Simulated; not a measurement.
# Ti4Te8, PBE: a self-consistent calculation at fixed positions

Program: an electronic-structure code (development build), plane waves with its own PAW datasets. The cell is a slab in vacuum. It was generated, and needn't be a real material.

## Input

Lengths are in Å, energies in eV and positions fractional. Keys for the starting density, mixing and convergence are left out.

```yaml
crystal:
  lattice:
    - [13.762894, 0.0, 0.0]
    - [-0.003781, -7.04421, 0.0]
    - [0.0, 0.0, 20.65628164]
  atoms:
    - { symbol: Ti, position: [0.984847, 0.405949, 0.50518854] }
    - { symbol: Ti, position: [0.489172, 0.23325, 0.54720076] }
    - { symbol: Ti, position: [0.007944, 0.803767, 0.48780392] }
    - { symbol: Ti, position: [0.484725, 0.065727, 0.43407674] }
    - { symbol: Te, position: [0.103028, 0.106311, 0.52925731] }
    - { symbol: Te, position: [0.589873, 0.532616, 0.51478258] }
    - { symbol: Te, position: [0.327258, 0.301823, 0.46440244] }
    - { symbol: Te, position: [0.844722, 0.376988, 0.56592327] }
    - { symbol: Te, position: [0.38794, 0.811533, 0.46014474] }
    - { symbol: Te, position: [0.903982, 0.150505, 0.4341971] }
    - { symbol: Te, position: [0.142134, 0.583614, 0.54301581] }
    - { symbol: Te, position: [0.636289, 0.034867, 0.50948063] }
kpoints:
  mp_grid: { grid: [2, 3, 1], shift: [0.5, 0.0, 0.0] }
magnetization:
  spin_polarized: false
scf:
  occupations: { method: fermi_dirac }
hamiltonian:
  pseudopotentials: { kind: paw }
  xc: pbe
basis:
  ecutwfc: 420
```

## Result

- Free energy: -65834.6333 eV per cell, -5486.2194 eV per atom (its zero depends on the PAW datasets)
- Energy extrapolated to zero smearing: -65834.3969 eV per cell
- Valence electrons: 176
- k-points at the start of the run: 3
- Spin: not polarised

Electrons near each atom are the smooth valence density's integral over a sphere (radii in Å: Ti 1.40, Te 1.40). The spheres may overlap, only waves up to 11 Å⁻¹ are summed, and the values aren't ionic charges.

| Atom | Electrons |
|---|---|
| Ti 1 | 11.25 |
| Ti 2 | 10.85 |
| Ti 3 | 10.65 |
| Ti 4 | 11.13 |
| Te 5 | 14.10 |
| Te 6 | 14.01 |
| Te 7 | 14.03 |
| Te 8 | 14.19 |
| Te 9 | 14.20 |
| Te 10 | 14.11 |
| Te 11 | 14.14 |
| Te 12 | 14.15 |

Long-wave Fourier components of the smooth valence density, as its integral over the cell times exp(-iG·r), in electrons:

| h k l | d, Å | Re | Im |
|---|---|---|---|
| 0 0 1 | 20.656 | -168 | 0.31 |
| 1 0 0 | 13.763 | 1.40 | -4.89 |
| 1 0 1 | 11.454 | -4.97 | 12.0 |
| 1 0 -1 | 11.454 | 3.06 | -1.34 |
| 0 0 2 | 10.328 | 144 | -1.05 |
| 1 0 2 | 8.261 | 7.19 | -18.6 |
| 1 0 -2 | 8.261 | -7.48 | 5.78 |
| 0 1 0 | 7.044 | 3.13 | -34.5 |
| 0 0 3 | 6.885 | -112 | 2.47 |
| 2 0 0 | 6.881 | 40.6 | 2.10 |
| 0 1 1 | 6.667 | -1.24 | 18.3 |
| 0 1 -1 | 6.667 | -4.14 | 45.3 |
| 2 0 1 | 6.529 | -24.5 | -3.77 |
| 2 0 -1 | 6.529 | -53.7 | 4.34 |

This state isn't known to be the ground state.
